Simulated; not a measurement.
# InRh2Dy, r2SCAN +U: a self-consistent calculation at fixed positions

Program: an electronic-structure code (development build), plane waves with its own PAW datasets. The cell is a known structure type with other elements put in, then strained and with its atoms displaced. It was generated, and needn't be a real material.

## Input

Lengths are in Å, energies in eV and positions fractional. Keys for the starting density, mixing and convergence are left out.

```yaml
crystal:
  lattice:
    - [-0.072385, 3.381987, 3.305917]
    - [3.412837, -0.052445, 3.285977]
    - [3.343669, 3.292879, 0.016723]
  atoms:
    - { symbol: In, position: [0.497422, 0.526469, 0.497058] }
    - { symbol: Rh, position: [0.268967, 0.277735, 0.221399] }
    - { symbol: Rh, position: [0.726237, 0.764825, 0.709019] }
    - { symbol: Dy, position: [0.003412, 0.002758, 0.038513] }
  symmetry: { detect: false, time_reversal: true }
kpoints:
  mp_grid: { grid: [5, 5, 5], shift: [0.0, 0.5, 0.0] }
magnetization:
  spin_polarized: true
scf:
  occupations: { method: fermi_dirac }
  lower_state_search: "off"
hamiltonian:
  pseudopotentials: { kind: paw }
  xc: r2scan
  hubbard:
    projectors: atomic
    sites:
      - { species: Dy, l: f, u_eff: 6.94 }
      - { species: Rh, l: d, u_eff: 1.41 }
basis:
  ecutwfc: 500
```

## Result

- Free energy: -29061.7174 eV per cell, -7265.4294 eV per atom (its zero depends on the PAW datasets)
- Energy extrapolated to zero smearing: -29061.6934 eV per cell
- Valence electrons: 67
- k-points at the start of the run: 63
- Spin: collinear
- Total spin moment of the cell: about 5.0 μB

Electrons near each atom are the smooth valence density's integral over a sphere (radii in Å: In 1.40, Rh 1.40, Dy 1.40). The spheres may overlap, only waves up to 11 Å⁻¹ are summed, and the values aren't ionic charges. The spin moments are the program's own, from other spheres that don't overlap.

| Atom | Electrons | Spin moment, μB |
|---|---|---|
| In 1 | 11.58 | 0.00 |
| Rh 2 | 16.28 | -0.09 |
| Rh 3 | 16.34 | -0.08 |
| Dy 4 | 17.90 | 5.05 |

Long-wave Fourier components of the smooth valence density, as its integral over the cell times exp(-iG·r), in electrons:

| h k l | d, Å | Re | Im |
|---|---|---|---|
| 1 0 0 | 3.941 | 2.03 | -0.52 |
| 0 1 0 | 3.909 | 4.59 | 1.41 |
| 1 1 1 | 3.833 | 10.4 | -2.30 |
| 0 0 1 | 3.806 | 4.05 | -3.87 |
| 0 1 1 | 3.412 | -2.19 | -6.78 |
| 1 0 1 | 3.361 | -1.25 | -8.64 |
| 1 1 0 | 3.287 | -1.31 | 0.97 |
| 1 -1 0 | 2.446 | 33.9 | 3.66 |
| 1 0 -1 | 2.368 | 32.3 | -1.21 |
| 1 2 1 | 2.367 | 31.8 | -5.27 |
| 2 1 1 | 2.363 | 31.3 | -1.87 |
| 1 1 2 | 2.346 | 29.9 | -0.61 |
| 0 1 -1 | 2.337 | 31.2 | -4.60 |
| 1 -1 -1 | 2.074 | 4.42 | 1.23 |

This state isn't known to be the ground state. An open f shell has many self-consistent states, and a run often ends in a higher one.
